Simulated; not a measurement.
# Ru4Cr8S15N, r2SCAN: a self-consistent calculation at fixed positions

Program: an electronic-structure code (development build), plane waves with its own PAW datasets. The cell is a crystal's, with a point defect. It was generated, and needn't be a real material.

## Input

Lengths are in Å, energies in eV and positions fractional. Keys for the starting density, mixing and convergence are left out.

```yaml
crystal:
  lattice:
    - [-4.917679, 9.946841, 4.857031]
    - [4.971927, 0.000439, 4.910401]
    - [4.969778, 4.998176, 0.002588]
  atoms:
    - { symbol: Ru, position: [0.05364, 0.191162, 0.127952] }
    - { symbol: Ru, position: [0.55454, 0.65642, 0.127666] }
    - { symbol: Ru, position: [0.409591, 0.256598, 0.925815] }
    - { symbol: Ru, position: [0.956863, 0.851494, 0.852953] }
    - { symbol: Cr, position: [0.250173, 0.787464, 0.482085] }
    - { symbol: Cr, position: [0.761006, 0.236713, 0.487823] }
    - { symbol: Cr, position: [0.012546, 0.498648, 0.495343] }
    - { symbol: Cr, position: [0.491996, 0.993442, 0.523426] }
    - { symbol: Cr, position: [0.264229, 0.71415, 0.000747] }
    - { symbol: Cr, position: [0.750549, 0.296308, 0.96421] }
    - { symbol: Cr, position: [0.249944, 0.289964, 0.483277] }
    - { symbol: Cr, position: [0.748766, 0.763374, 0.456177] }
    - { symbol: S, position: [0.122694, 0.38844, 0.240747] }
    - { symbol: S, position: [0.633967, 0.911805, 0.284171] }
    - { symbol: S, position: [0.152554, 0.912826, 0.719515] }
    - { symbol: S, position: [0.636028, 0.361505, 0.719261] }
    - { symbol: S, position: [0.108107, 0.381353, 0.723762] }
    - { symbol: S, position: [0.632659, 0.873654, 0.690185] }
    - { symbol: S, position: [0.362194, 0.643909, 0.706763] }
    - { symbol: "N", position: [0.871575, 0.159076, 0.745655] }
    - { symbol: S, position: [0.378048, 0.646446, 0.244499] }
    - { symbol: S, position: [0.86372, 0.127102, 0.2531] }
    - { symbol: S, position: [0.373643, 0.121973, 0.74374] }
    - { symbol: S, position: [0.869872, 0.572413, 0.769313] }
    - { symbol: S, position: [0.111573, 0.872111, 0.246508] }
    - { symbol: S, position: [0.651033, 0.372941, 0.219387] }
    - { symbol: S, position: [0.393798, 0.104494, 0.308001] }
    - { symbol: S, position: [0.862641, 0.633365, 0.234715] }
kpoints:
  mp_grid: { grid: [2, 3, 3], shift: [0.5, 0.5, 0.0] }
magnetization:
  spin_polarized: false
scf:
  occupations: { method: cold, width: 0.2065 }
  lower_state_search: "off"
hamiltonian:
  pseudopotentials: { kind: paw }
  xc: r2scan
basis:
  ecutwfc: 500
```

## Result

- Free energy: -64594.5261 eV per cell, -2306.9474 eV per atom (its zero depends on the PAW datasets)
- Energy extrapolated to zero smearing: -64594.5048 eV per cell
- Valence electrons: 271
- k-points at the start of the run: 9
- Spin: not polarised

Electrons near each atom are the smooth valence density's integral over a sphere (radii in Å: Ru 1.40, Cr 1.40, S 1.32, N 1.02). The spheres may overlap, only waves up to 11 Å⁻¹ are summed, and the values aren't ionic charges.

| Atom | Electrons |
|---|---|
| Ru 1 | 15.65 |
| Ru 2 | 15.37 |
| Ru 3 | 15.29 |
| Ru 4 | 15.10 |
| Cr 5 | 13.49 |
| Cr 6 | 13.41 |
| Cr 7 | 13.57 |
| Cr 8 | 13.96 |
| Cr 9 | 13.35 |
| Cr 10 | 13.97 |
| Cr 11 | 13.38 |
| Cr 12 | 13.82 |
| S 13 | 5.66 |
| S 14 | 5.58 |
| S 15 | 5.62 |
| S 16 | 5.34 |
| S 17 | 5.62 |
| S 18 | 5.53 |
| S 19 | 5.50 |
| N 20 | 4.48 |
| S 21 | 5.83 |
| S 22 | 5.70 |
| S 23 | 5.74 |
| S 24 | 5.65 |
| S 25 | 5.55 |
| S 26 | 5.65 |
| S 27 | 5.76 |
| S 28 | 5.52 |

Long-wave Fourier components of the smooth valence density, as its integral over the cell times exp(-iG·r), in electrons:

| h k l | d, Å | Re | Im |
|---|---|---|---|
| 1 0 0 | 11.361 | 1.42 | -3.80 |
| 1 0 1 | 6.013 | 1.17 | 1.98 |
| 0 1 1 | 5.990 | -4.90 | 0.63 |
| 0 1 0 | 5.935 | 1.47 | -5.22 |
| 1 1 1 | 5.722 | 20.9 | -2.64 |
| 1 -1 0 | 5.722 | -16.9 | 3.33 |
| 0 0 1 | 5.718 | -15.3 | -5.87 |
| 2 0 0 | 5.681 | -14.4 | 5.57 |
| 2 0 1 | 4.986 | 2.57 | 7.07 |
| 1 -1 -1 | 4.957 | 2.18 | 0.84 |
| 1 1 0 | 4.896 | 1.16 | -6.80 |
| 2 -1 0 | 4.555 | 4.45 | 4.91 |
| 2 1 1 | 4.531 | 2.43 | 9.53 |
| 1 0 -1 | 4.518 | -1.67 | -3.74 |

This state isn't known to be the ground state.
